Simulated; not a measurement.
# Nd2Mo, PBE +U: a self-consistent calculation at fixed positions

Program: an electronic-structure code (development build), plane waves with its own PAW datasets. The cell is a known structure type with other elements put in, at an estimated volume. It was generated, and needn't be a real material.

## Input

Lengths are in Å, energies in eV and positions fractional. Keys for the starting density, mixing and convergence are left out.

```yaml
crystal:
  lattice:
    - [0.0, 3.5971711, 0.0]
    - [3.5971711, 0.0, 0.0]
    - [1.79858604, 1.79858604, -5.16115844]
  atoms:
    - { symbol: Nd, position: [0.328, 0.328, 0.344], spin: 3.0 }
    - { symbol: Nd, position: [0.672, 0.672, 0.656], spin: 3.0 }
    - { symbol: Mo, position: [0.0, 0.0, 0.0], spin: 2.0 }
kpoints:
  mp_grid: { grid: [5, 5, 4], shift: [0.5, 0.5, 0.0] }
magnetization:
  spin_polarized: true
scf:
  occupations: { method: methfessel_paxton, width: 0.015 }
hamiltonian:
  pseudopotentials: { kind: paw }
  xc: pbe
  hubbard:
    projectors: all-electron-ortho-atomic
    sites: [{ species: Nd, l: f, u_eff: 4.58 }]
basis:
  ecutwfc: 420
```

## Result

- Free energy: -19614.5700 eV per cell, -6538.1900 eV per atom (its zero depends on the PAW datasets)
- Energy extrapolated to zero smearing: -19614.5701 eV per cell
- Valence electrons: 42
- k-points at the start of the run: 51 (the crystal's symmetry wasn't imposed)
- Spin: collinear
- Total spin moment of the cell: about 6.1 μB

Electrons near each atom are the smooth valence density's integral over a sphere (radii in Å: Nd 1.40, Mo 1.40). The spheres may overlap, only waves up to 11 Å⁻¹ are summed, and the values aren't ionic charges. The spin moments are the program's own, from other spheres that don't overlap.

| Atom | Electrons | Spin moment, μB |
|---|---|---|
| Nd 1 | 11.87 | 3.10 |
| Nd 2 | 11.87 | 3.10 |
| Mo 3 | 12.53 | -0.37 |

Long-wave Fourier components of the smooth valence density, as its integral over the cell times exp(-iG·r), in electrons:

| h k l | d, Å | Re | Im |
|---|---|---|---|
| 0 0 1 | 5.161 | -0.35 | 0.00 |
| 0 1 1 | 3.397 | 1.61 | 0.00 |
| 1 0 1 | 3.397 | 1.59 | 0.00 |
| 0 1 0 | 3.397 | 1.59 | 0.00 |
| 1 0 0 | 3.397 | 1.59 | 0.00 |
| 0 0 2 | 2.581 | 2.42 | 0.00 |
| 1 -1 0 | 2.544 | 16.5 | 0.00 |
| 1 1 1 | 2.544 | 16.5 | 0.00 |
| 0 1 2 | 2.486 | 15.9 | 0.00 |
| 1 0 2 | 2.486 | 15.9 | 0.00 |
| 0 1 -1 | 2.486 | 15.9 | 0.00 |
| 1 0 -1 | 2.486 | 15.9 | 0.00 |
| 1 1 2 | 2.282 | 0.69 | 0.00 |
| 1 -1 1 | 2.282 | 0.69 | 0.00 |

This state isn't known to be the ground state. An open f shell has many self-consistent states, and a run often ends in a higher one.
